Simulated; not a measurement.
# Cu2LaAg3, revPBE +U with spin-orbit coupling: a self-consistent calculation at fixed positions

Program: an electronic-structure code (development build), plane waves with its own PAW datasets. The cell is a known structure type with other elements put in, at an estimated volume. It was generated, and needn't be a real material.

## Input

Lengths are in Å, energies in eV and positions fractional. Keys for the starting density, mixing and convergence are left out.

```yaml
crystal:
  lattice:
    - [2.725904, 4.721403, 0.0]
    - [-2.725904, 4.721403, 0.0]
    - [0.0, 0.0, 4.429043]
  atoms:
    - { symbol: Cu, position: [0.3333, 0.3334, 0.0], spin: 1, spin_axis: [0.0, 0.0, 1.0] }
    - { symbol: Cu, position: [0.6666, 0.6667, 0.0], spin: 1, spin_axis: [0.0, 0.0, 1.0] }
    - { symbol: La, position: [0.0, 0.0, 0.0] }
    - { symbol: Ag, position: [0.5, 0.5, 0.5] }
    - { symbol: Ag, position: [0.5, 0.0, 0.5] }
    - { symbol: Ag, position: [0.0, 0.5, 0.5] }
kpoints:
  mp_grid: { grid: [4, 4, 4], shift: [0.0, 0.0, 0.5] }
magnetization:
  noncollinear: true
  spin_orbit: true
scf:
  occupations: { method: fermi_dirac }
hamiltonian:
  pseudopotentials: { kind: paw_fr }
  xc: revpbe
  hubbard:
    projectors: all-electron-ortho-atomic
    sites: [{ species: Cu, l: d, u_eff: 1.79 }]
basis:
  ecutwfc: 420
```

## Result

- Free energy: -42316.7366 eV per cell, -7052.7894 eV per atom (its zero depends on the PAW datasets)
- Energy extrapolated to zero smearing: -42316.6596 eV per cell
- Valence electrons: 106
- k-points at the start of the run: 20
- Spin: spinor wavefunctions, with every site's spin moment under 0.01 μB

Electrons near each atom are the smooth valence density's integral over a sphere (radii in Å: Cu 1.40, La 1.40, Ag 1.40). The spheres may overlap, only waves up to 11 Å⁻¹ are summed, and the values aren't ionic charges.

| Atom | Electrons |
|---|---|
| Cu 1 | 18.59 |
| Cu 2 | 18.59 |
| La 3 | 8.24 |
| Ag 4 | 18.23 |
| Ag 5 | 18.23 |
| Ag 6 | 18.23 |

Eigenvalues of the Hubbard occupation matrices (spin and orbital together):

- Cu 1 3d: 0.98 0.98 0.98 0.98 0.98 0.98 0.98 0.98 0.98 0.98
- Cu 2 3d: 0.98 0.98 0.98 0.98 0.98 0.98 0.98 0.98 0.98 0.98

Long-wave Fourier components of the smooth valence density, as its integral over the cell times exp(-iG·r), in electrons:

| h k l | d, Å | Re | Im |
|---|---|---|---|
| 0 1 0 | 4.721 | -26.0 | 0.01 |
| 1 0 0 | 4.721 | -26.0 | -0.01 |
| 1 1 0 | 4.721 | -25.9 | 0.00 |
| 0 0 1 | 4.429 | -6.76 | 0.00 |
| 0 1 1 | 3.230 | 2.67 | 0.00 |
| 0 1 -1 | 3.230 | 2.67 | 0.00 |
| 1 0 1 | 3.230 | 2.67 | 0.00 |
| 1 0 -1 | 3.230 | 2.67 | 0.00 |
| 1 1 1 | 3.230 | 2.68 | 0.00 |
| 1 1 -1 | 3.230 | 2.68 | 0.00 |
| 1 -1 0 | 2.726 | 19.4 | 0.02 |
| 1 2 0 | 2.726 | 19.4 | -0.01 |
| 2 1 0 | 2.726 | 19.4 | 0.01 |
| 0 2 0 | 2.361 | 20.2 | 0.01 |

This state isn't known to be the ground state.
